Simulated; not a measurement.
# InNHo3, PBE: a self-consistent calculation at fixed positions

Program: an electronic-structure code (development build), plane waves with its own PAW datasets. The cell is a known structure type with other elements put in, at an estimated volume. It was generated, and needn't be a real material.

## Input

Lengths are in Å, energies in eV and positions fractional. Keys for the starting density, mixing and convergence are left out.

```yaml
crystal:
  lattice:
    - [4.653966, 0.0, 0.0]
    - [0.0, 4.653966, 0.0]
    - [0.0, 0.0, 4.653966]
  atoms:
    - { symbol: In, position: [0.0, 0.0, 0.0] }
    - { symbol: "N", position: [0.5, 0.5, 0.5] }
    - { symbol: Ho, position: [0.5, 0.5, 0.0] }
    - { symbol: Ho, position: [0.0, 0.5, 0.5] }
    - { symbol: Ho, position: [0.5, 0.0, 0.5] }
kpoints:
  mp_grid: { grid: [4, 4, 4], shift: [0.0, 0.0, 0.0] }
magnetization:
  spin_polarized: false
scf:
  occupations: { method: gaussian, width: 0.0185 }
  lower_state_search: "off"
hamiltonian:
  pseudopotentials: { kind: paw }
  xc: pbe
basis:
  ecutwfc: 420
```

## Result

- Free energy: -39935.7317 eV per cell, -7987.1463 eV per atom (its zero depends on the PAW datasets)
- Energy extrapolated to zero smearing: -39935.7205 eV per cell
- Valence electrons: 81
- k-points at the start of the run: 10
- Spin: not polarised

Electrons near each atom are the smooth valence density's integral over a sphere (radii in Å: In 1.40, N 1.02, Ho 1.40). The spheres may overlap, only waves up to 11 Å⁻¹ are summed, and the values aren't ionic charges.

| Atom | Electrons |
|---|---|
| In 1 | 11.61 |
| N 2 | 4.94 |
| Ho 3 | 19.14 |
| Ho 4 | 19.14 |
| Ho 5 | 19.14 |

Long-wave Fourier components of the smooth valence density, as its integral over the cell times exp(-iG·r), in electrons:

| h k l | d, Å | Re | Im |
|---|---|---|---|
| 0 0 1 | 4.654 | -11.2 | 0.00 |
| 0 1 0 | 4.654 | -11.2 | 0.00 |
| 1 0 0 | 4.654 | -11.2 | 0.00 |
| 0 1 1 | 3.291 | -2.47 | 0.00 |
| 0 1 -1 | 3.291 | -2.47 | 0.00 |
| 1 0 1 | 3.291 | -2.47 | 0.00 |
| 1 0 -1 | 3.291 | -2.47 | 0.00 |
| 1 1 0 | 3.291 | -2.47 | 0.00 |
| 1 -1 0 | 3.291 | -2.47 | 0.00 |
| 1 1 1 | 2.687 | 41.2 | 0.00 |
| 1 1 -1 | 2.687 | 41.2 | 0.00 |
| 1 -1 1 | 2.687 | 41.2 | 0.00 |
| 1 -1 -1 | 2.687 | 41.2 | 0.00 |
| 0 0 2 | 2.327 | 41.6 | 0.00 |

This state isn't known to be the ground state.
